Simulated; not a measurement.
# BrS, a composed functional: a self-consistent calculation at fixed positions

Program: an electronic-structure code (development build), plane waves with its own PAW datasets. The cell is a known structure type with other elements put in, then strained and with its atoms displaced. It was generated, and needn't be a real material.

## Input

Lengths are in Å, energies in eV and positions fractional. Keys for the starting density, mixing and convergence are left out.

```yaml
crystal:
  lattice:
    - [0.014015, 2.961353, 2.902507]
    - [2.898468, 0.051518, 2.865004]
    - [2.984163, 3.009545, -0.034177]
  atoms:
    - { symbol: Br, position: [0.087984, 0.979045, 0.054423] }
    - { symbol: S, position: [0.153419, 0.323439, 0.236599] }
kpoints:
  mp_grid: { grid: [5, 5, 5], shift: [0.5, 0.5, 0.0] }
magnetization:
  spin_polarized: false
scf:
  occupations: { method: fermi_dirac }
  lower_state_search: "off"
hamiltonian:
  pseudopotentials: { kind: paw }
  xc: { exchange: { slater: 0.74, rpw86: 0.26 }, correlation: lyp }
basis:
  ecutwfc: 420
```

## Result

- Free energy: -3565.4455 eV per cell, -1782.7227 eV per atom (its zero depends on the PAW datasets)
- Energy extrapolated to zero smearing: -3565.4364 eV per cell
- Valence electrons: 13
- k-points at the start of the run: 63
- Spin: not polarised

Electrons near each atom are the smooth valence density's integral over a sphere (radii in Å: Br 1.40, S 1.32). The spheres may overlap, only waves up to 11 Å⁻¹ are summed, and the values aren't ionic charges.

| Atom | Electrons |
|---|---|
| Br 1 | 6.32 |
| S 2 | 5.45 |

Long-wave Fourier components of the smooth valence density, as its integral over the cell times exp(-iG·r), in electrons:

| h k l | d, Å | Re | Im |
|---|---|---|---|
| 0 0 1 | 3.449 | 3.50 | -4.29 |
| 1 1 1 | 3.395 | 1.73 | 0.72 |
| 1 0 0 | 3.376 | 4.50 | -4.19 |
| 0 1 0 | 3.317 | 1.89 | -2.28 |
| 1 0 1 | 2.958 | -0.23 | -3.68 |
| 0 1 1 | 2.932 | 0.28 | 0.33 |
| 1 1 0 | 2.900 | -0.04 | -1.41 |
| 1 1 2 | 2.119 | 1.46 | -0.61 |
| 1 0 -1 | 2.088 | 1.74 | 0.27 |
| 2 1 1 | 2.073 | 0.82 | -0.20 |
| 0 1 -1 | 2.069 | 1.61 | -0.06 |
| 1 -1 0 | 2.048 | 1.09 | 0.21 |
| 1 2 1 | 2.037 | 1.81 | -0.82 |
| 1 0 2 | 1.799 | -0.22 | -0.07 |

This state isn't known to be the ground state.
